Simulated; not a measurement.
# K2Au8Sn4, PBEsol: a self-consistent calculation at fixed positions

Program: an electronic-structure code (development build), plane waves with its own PAW datasets. The cell is disordered. It was generated, and needn't be a real material.

## Input

Lengths are in Å, energies in eV and positions fractional. Keys for the starting density, mixing and convergence are left out.

```yaml
crystal:
  lattice:
    - [7.162155, -0.496672, -0.872789]
    - [0.172973, 7.930413, -2.220574]
    - [0.8083, 1.602903, 5.893482]
  atoms:
    - { symbol: K, position: [0.15209, 0.768433, 0.757188] }
    - { symbol: K, position: [0.847513, 0.206728, 0.011292] }
    - { symbol: Au, position: [0.879147, 0.67188, 0.357995] }
    - { symbol: Au, position: [0.501426, 0.568853, 0.918178] }
    - { symbol: Au, position: [0.452686, 0.025634, 0.934367] }
    - { symbol: Au, position: [0.190264, 0.158823, 0.677209] }
    - { symbol: Au, position: [0.520837, 0.56868, 0.463125] }
    - { symbol: Au, position: [0.129838, 0.49454, 0.119121] }
    - { symbol: Au, position: [0.896132, 0.00096, 0.454368] }
    - { symbol: Au, position: [0.930897, 0.356465, 0.500969] }
    - { symbol: Sn, position: [0.333995, 0.951184, 0.350645] }
    - { symbol: Sn, position: [0.43612, 0.304522, 0.182159] }
    - { symbol: Sn, position: [0.749334, 0.825093, 0.931263] }
    - { symbol: Sn, position: [0.571774, 0.229585, 0.593008] }
kpoints:
  mp_grid: { grid: [3, 3, 3], shift: [0.5, 0.0, 0.0] }
magnetization:
  spin_polarized: false
scf:
  occupations: { method: gaussian, width: 0.2612 }
  lower_state_search: "off"
hamiltonian:
  pseudopotentials: { kind: paw }
  xc: pbesol
basis:
  ecutwfc: 420
```

## Result

- Free energy: -130885.9393 eV per cell, -9348.9957 eV per atom (its zero depends on the PAW datasets)
- Energy extrapolated to zero smearing: -130885.8341 eV per cell
- Valence electrons: 226
- k-points at the start of the run: 14
- Spin: not polarised

Electrons near each atom are the smooth valence density's integral over a sphere (radii in Å: K 1.40, Au 1.40, Sn 1.40). The spheres may overlap, only waves up to 11 Å⁻¹ are summed, and the values aren't ionic charges.

| Atom | Electrons |
|---|---|
| K 1 | 7.92 |
| K 2 | 7.91 |
| Au 3 | 17.76 |
| Au 4 | 17.77 |
| Au 5 | 17.94 |
| Au 6 | 17.85 |
| Au 7 | 17.71 |
| Au 8 | 17.75 |
| Au 9 | 17.73 |
| Au 10 | 17.77 |
| Sn 11 | 12.10 |
| Sn 12 | 12.30 |
| Sn 13 | 12.13 |
| Sn 14 | 12.24 |

Long-wave Fourier components of the smooth valence density, as its integral over the cell times exp(-iG·r), in electrons:

| h k l | d, Å | Re | Im |
|---|---|---|---|
| 0 1 0 | 8.236 | -6.03 | -11.1 |
| 1 0 0 | 7.232 | -10.7 | 0.63 |
| 0 0 1 | 6.161 | -18.3 | -4.88 |
| 1 -1 0 | 5.469 | 16.9 | -4.79 |
| 1 1 0 | 5.400 | -11.6 | -3.06 |
| 0 1 -1 | 4.944 | -12.2 | -8.89 |
| 0 1 1 | 4.922 | 6.61 | 32.1 |
| 1 0 -1 | 4.698 | -34.1 | -2.58 |
| 1 0 1 | 4.682 | -22.6 | -27.6 |
| 0 2 0 | 4.118 | 17.4 | -21.0 |
| 1 -1 1 | 4.091 | -14.6 | 22.1 |
| 1 -1 -1 | 4.089 | -9.10 | 7.81 |
| 1 1 -1 | 4.072 | -36.8 | 9.81 |
| 1 1 1 | 4.050 | -3.61 | 30.0 |

This state isn't known to be the ground state.
